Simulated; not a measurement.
# Se4Cu2, a composed functional: a self-consistent calculation at fixed positions

Program: an electronic-structure code (development build), plane waves with its own PAW datasets. The cell is a known structure type with other elements put in, at an estimated volume. It was generated, and needn't be a real material.

## Input

Lengths are in Å, energies in eV and positions fractional. Keys for the starting density, mixing and convergence are left out.

```yaml
crystal:
  lattice:
    - [1.623098, 2.811286, 0.0]
    - [-1.623098, 2.811286, 0.0]
    - [0.0, 0.0, 12.735984]
  atoms:
    - { symbol: Se, position: [0.3333, 0.3334, 0.625], spin: 0.0 }
    - { symbol: Se, position: [0.6666, 0.6667, 0.125], spin: 0.0 }
    - { symbol: Se, position: [0.3333, 0.3334, 0.875], spin: 0.0 }
    - { symbol: Se, position: [0.6667, 0.6667, 0.375], spin: 0.0 }
    - { symbol: Cu, position: [0.3333, 0.3334, 0.25], spin: 1.0 }
    - { symbol: Cu, position: [0.6666, 0.6667, 0.75], spin: -1.0 }
kpoints:
  mp_grid: { grid: [4, 4, 1], shift: [0, 0, 0] }
magnetization:
  spin_polarized: true
scf:
  occupations: { method: fermi_dirac }
hamiltonian:
  pseudopotentials: { kind: paw }
  xc: { preset: r2scan0, exx: 0.088 }
basis:
  ecutwfc: 500
```

## Result

The hybrid ran on the mesh above. Its free energy and density were then corrected to a 6×6×2 mesh, by adding the change that an r2SCAN run showed between the two meshes.

- Free energy: -35170.7406 eV per cell, -5861.7901 eV per atom (its zero depends on the PAW datasets)
- Valence electrons: 102
- k-points at the start of the run: 10
- Spin: collinear
- Total spin moment of the cell: about 0.0 μB

Electrons near each atom are the smooth valence density's integral over a sphere (radii in Å: Se 1.40, Cu 1.40). The spheres may overlap, only waves up to 11 Å⁻¹ are summed, and the values aren't ionic charges. The spin moments are the program's own, from other spheres that don't overlap.

| Atom | Electrons | Spin moment, μB |
|---|---|---|
| Se 1 | 14.90 | 0.11 |
| Se 2 | 14.90 | -0.11 |
| Se 3 | 14.90 | 0.11 |
| Se 4 | 14.90 | -0.11 |
| Cu 5 | 18.80 | -0.06 |
| Cu 6 | 18.80 | 0.06 |

Long-wave Fourier components of the smooth valence density, as its integral over the cell times exp(-iG·r), in electrons:

| h k l | d, Å | Re | Im |
|---|---|---|---|
| 0 0 2 | 6.368 | -35.4 | 0.00 |
| 0 0 4 | 3.184 | -15.1 | 0.00 |
| 0 1 0 | 2.811 | -34.9 | 0.01 |
| 1 0 0 | 2.811 | -34.9 | -0.01 |
| 1 1 0 | 2.811 | -34.8 | 0.00 |
| 0 1 1 | 2.745 | 0.81 | 0.00 |
| 0 1 -1 | 2.745 | -0.81 | 0.00 |
| 1 0 1 | 2.745 | 0.81 | -0.01 |
| 1 0 -1 | 2.745 | -0.82 | 0.00 |
| 1 1 1 | 2.745 | -0.81 | 0.00 |
| 1 1 -1 | 2.745 | 0.82 | -0.01 |
| 0 1 2 | 2.572 | 13.5 | 0.00 |
| 0 1 -2 | 2.572 | 13.5 | 0.00 |
| 1 0 2 | 2.572 | 13.5 | 0.01 |

This state isn't known to be the ground state.
